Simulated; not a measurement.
# HoSb, r2SCAN: a self-consistent calculation at fixed positions

Program: an electronic-structure code (development build), plane waves with its own PAW datasets. The cell is a known structure type with other elements put in, at an estimated volume. It was generated, and needn't be a real material.

## Input

Lengths are in Å, energies in eV and positions fractional. Keys for the starting density, mixing and convergence are left out.

```yaml
crystal:
  lattice:
    - [0.0, 3.093172, 3.093172]
    - [3.093172, 0.0, 3.093172]
    - [3.093172, 3.093172, 0.0]
  atoms:
    - { symbol: Ho, position: [0.5, 0.5, 0.5] }
    - { symbol: Sb, position: [0.0, 0.0, 0.0] }
kpoints:
  mp_grid: { grid: [5, 5, 5], shift: [0.0, 0.0, 0.0] }
magnetization:
  spin_polarized: false
scf:
  occupations: { method: fermi_dirac, width: 0.0255 }
  lower_state_search: standard
hamiltonian:
  pseudopotentials: { kind: paw }
  xc: r2scan
basis:
  ecutwfc: 500
```

## Result

- Free energy: -17829.2384 eV per cell, -8914.6192 eV per atom (its zero depends on the PAW datasets)
- Energy extrapolated to zero smearing: -17829.2018 eV per cell
- Valence electrons: 36
- k-points at the start of the run: 63 (the crystal's symmetry wasn't imposed)
- Spin: not polarised

Electrons near each atom are the smooth valence density's integral over a sphere (radii in Å: Ho 1.40, Sb 1.40). The spheres may overlap, only waves up to 11 Å⁻¹ are summed, and the values aren't ionic charges.

| Atom | Electrons |
|---|---|
| Ho 1 | 18.85 |
| Sb 2 | 13.33 |

Long-wave Fourier components of the smooth valence density, as its integral over the cell times exp(-iG·r), in electrons:

| h k l | d, Å | Re | Im |
|---|---|---|---|
| 0 0 1 | 3.572 | -4.79 | 0.00 |
| 0 1 0 | 3.572 | -4.79 | 0.00 |
| 1 0 0 | 3.572 | -4.79 | 0.00 |
| 1 1 1 | 3.572 | -4.79 | 0.00 |
| 0 1 1 | 3.093 | 22.9 | 0.00 |
| 1 0 1 | 3.093 | 22.9 | 0.00 |
| 1 1 0 | 3.093 | 22.9 | 0.00 |
| 0 1 -1 | 2.187 | 16.8 | 0.00 |
| 1 0 -1 | 2.187 | 16.8 | 0.00 |
| 1 1 2 | 2.187 | 16.8 | 0.00 |
| 1 2 1 | 2.187 | 16.8 | 0.00 |
| 1 -1 0 | 2.187 | 16.8 | 0.00 |
| 2 1 1 | 2.187 | 16.8 | 0.00 |
| 1 1 -1 | 1.865 | -3.34 | 0.00 |

This state isn't known to be the ground state.
